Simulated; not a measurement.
# S2Se2Pr2, PBE: a self-consistent calculation at fixed positions

Program: an electronic-structure code (development build), plane waves with its own PAW datasets. The cell is a known structure type with other elements put in, then strained and with its atoms displaced. It was generated, and needn't be a real material.

## Input

Lengths are in Å, energies in eV and positions fractional. Keys for the starting density, mixing and convergence are left out.

```yaml
crystal:
  lattice:
    - [4.155001, 0.014592, -0.020304]
    - [0.014592, 4.165967, -0.014905]
    - [-0.035494, -0.026055, 7.315505]
  atoms:
    - { symbol: S, position: [0.763513, 0.256106, 0.998638] }
    - { symbol: S, position: [0.258593, 0.732662, 0.993482] }
    - { symbol: Se, position: [0.24752, 0.252093, 0.642625] }
    - { symbol: Se, position: [0.779367, 0.740674, 0.351526] }
    - { symbol: Pr, position: [0.224695, 0.228439, 0.233326] }
    - { symbol: Pr, position: [0.752101, 0.750885, 0.775514] }
kpoints:
  mp_grid: { grid: [4, 4, 3], shift: [0.0, 0.0, 0.5] }
magnetization:
  spin_polarized: false
scf:
  occupations: { method: fermi_dirac }
  lower_state_search: "off"
hamiltonian:
  pseudopotentials: { kind: paw }
  xc: pbe
basis:
  ecutwfc: 420
```

## Result

- Free energy: -26619.7270 eV per cell, -4436.6212 eV per atom (its zero depends on the PAW datasets)
- Energy extrapolated to zero smearing: -26619.4113 eV per cell
- Valence electrons: 70
- k-points at the start of the run: 26
- Spin: not polarised

Electrons near each atom are the smooth valence density's integral over a sphere (radii in Å: S 1.32, Se 1.40, Pr 1.40). The spheres may overlap, only waves up to 11 Å⁻¹ are summed, and the values aren't ionic charges.

| Atom | Electrons |
|---|---|
| S 1 | 5.52 |
| S 2 | 5.51 |
| Se 3 | 15.04 |
| Se 4 | 15.05 |
| Pr 5 | 10.53 |
| Pr 6 | 10.57 |

Long-wave Fourier components of the smooth valence density, as its integral over the cell times exp(-iG·r), in electrons:

| h k l | d, Å | Re | Im |
|---|---|---|---|
| 0 0 1 | 7.315 | -4.76 | -0.15 |
| 0 1 0 | 4.166 | -0.36 | 0.04 |
| 1 0 0 | 4.155 | 4.11 | -0.12 |
| 0 0 2 | 3.658 | -12.9 | 0.89 |
| 0 1 -1 | 3.631 | -5.10 | 1.24 |
| 1 0 -1 | 3.628 | -6.56 | 3.58 |
| 0 1 1 | 3.609 | 5.42 | 0.27 |
| 1 0 1 | 3.598 | 4.19 | -1.81 |
| 1 1 0 | 2.952 | -27.0 | -0.34 |
| 1 -1 0 | 2.932 | 26.8 | -1.65 |
| 1 0 -2 | 2.759 | 20.9 | -2.10 |
| 0 1 -2 | 2.758 | 21.9 | -0.05 |
| 1 1 -1 | 2.749 | 16.2 | -1.18 |
| 0 1 2 | 2.739 | -23.3 | -1.24 |

This state isn't known to be the ground state.
